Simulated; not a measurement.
# Bi2O9PbI2, r2SCAN: a self-consistent calculation at fixed positions

Program: an electronic-structure code (development build), plane waves with its own PAW datasets. The cell is a known structure type with other elements put in, at an estimated volume. It was generated, and needn't be a real material.

## Input

Lengths are in Å, energies in eV and positions fractional. Keys for the starting density, mixing and convergence are left out.

```yaml
crystal:
  lattice:
    - [-3.024518, 3.030576, 0.0]
    - [3.024518, 0.0, 14.059714]
    - [3.024518, 3.030576, 0.0]
  atoms:
    - { symbol: Bi, position: [0.202, 0.404, 0.798] }
    - { symbol: Bi, position: [0.798, 0.596, 0.202] }
    - { symbol: O, position: [0.25, 0.5, 0.25] }
    - { symbol: O, position: [0.5, 0.0, 0.5] }
    - { symbol: Pb, position: [0.0, 0.0, 0.0] }
    - { symbol: O, position: [0.088, 0.176, 0.412] }
    - { symbol: O, position: [0.412, 0.824, 0.088] }
    - { symbol: I, position: [0.412, 0.824, 0.588] }
    - { symbol: I, position: [0.588, 0.176, 0.412] }
    - { symbol: O, position: [0.324, 0.648, 0.676] }
    - { symbol: O, position: [0.676, 0.352, 0.324] }
    - { symbol: O, position: [0.912, 0.824, 0.588] }
    - { symbol: O, position: [0.588, 0.176, 0.912] }
    - { symbol: O, position: [0.75, 0.5, 0.75] }
kpoints:
  mp_grid: { grid: [4, 2, 4], shift: [0.5, 0.0, 0.5] }
magnetization:
  spin_polarized: false
scf:
  occupations: { method: fermi_dirac, width: 0.0196 }
  lower_state_search: "off"
hamiltonian:
  pseudopotentials: { kind: paw }
  xc: r2scan
basis:
  ecutwfc: 500
```

## Result

- Free energy: -56896.0577 eV per cell, -4064.0041 eV per atom (its zero depends on the PAW datasets)
- Energy extrapolated to zero smearing: -56896.0577 eV per cell
- Valence electrons: 132
- k-points at the start of the run: 12
- Spin: not polarised

Electrons near each atom are the smooth valence density's integral over a sphere (radii in Å: Bi 1.40, O 0.95, Pb 1.40, I 1.40). The spheres may overlap, only waves up to 11 Å⁻¹ are summed, and the values aren't ionic charges.

| Atom | Electrons |
|---|---|
| Bi 1 | 12.30 |
| Bi 2 | 12.30 |
| O 3 | 5.50 |
| O 4 | 5.46 |
| Pb 5 | 11.58 |
| O 6 | 5.58 |
| O 7 | 5.58 |
| I 8 | 14.81 |
| I 9 | 14.81 |
| O 10 | 5.36 |
| O 11 | 5.36 |
| O 12 | 5.58 |
| O 13 | 5.58 |
| O 14 | 5.50 |

Long-wave Fourier components of the smooth valence density, as its integral over the cell times exp(-iG·r), in electrons:

| h k l | d, Å | Re | Im |
|---|---|---|---|
| 0 1 0 | 14.060 | 1.97 | 0.00 |
| 0 2 0 | 7.030 | 3.53 | 0.00 |
| 0 3 0 | 4.687 | -26.5 | 0.00 |
| 0 0 1 | 4.233 | -15.3 | 0.00 |
| 0 1 1 | 4.233 | -15.3 | 0.00 |
| 1 0 0 | 4.233 | -15.3 | 0.00 |
| 1 -1 0 | 4.233 | -15.3 | 0.00 |
| 0 1 -1 | 3.894 | 0.87 | 0.00 |
| 0 2 1 | 3.894 | 0.87 | 0.00 |
| 1 1 0 | 3.894 | 0.87 | 0.00 |
| 1 -2 0 | 3.894 | 0.87 | 0.00 |
| 0 4 0 | 3.515 | -10.4 | 0.00 |
| 0 2 -1 | 3.407 | 33.8 | 0.00 |
| 1 2 0 | 3.407 | 33.8 | 0.00 |

This state isn't known to be the ground state.
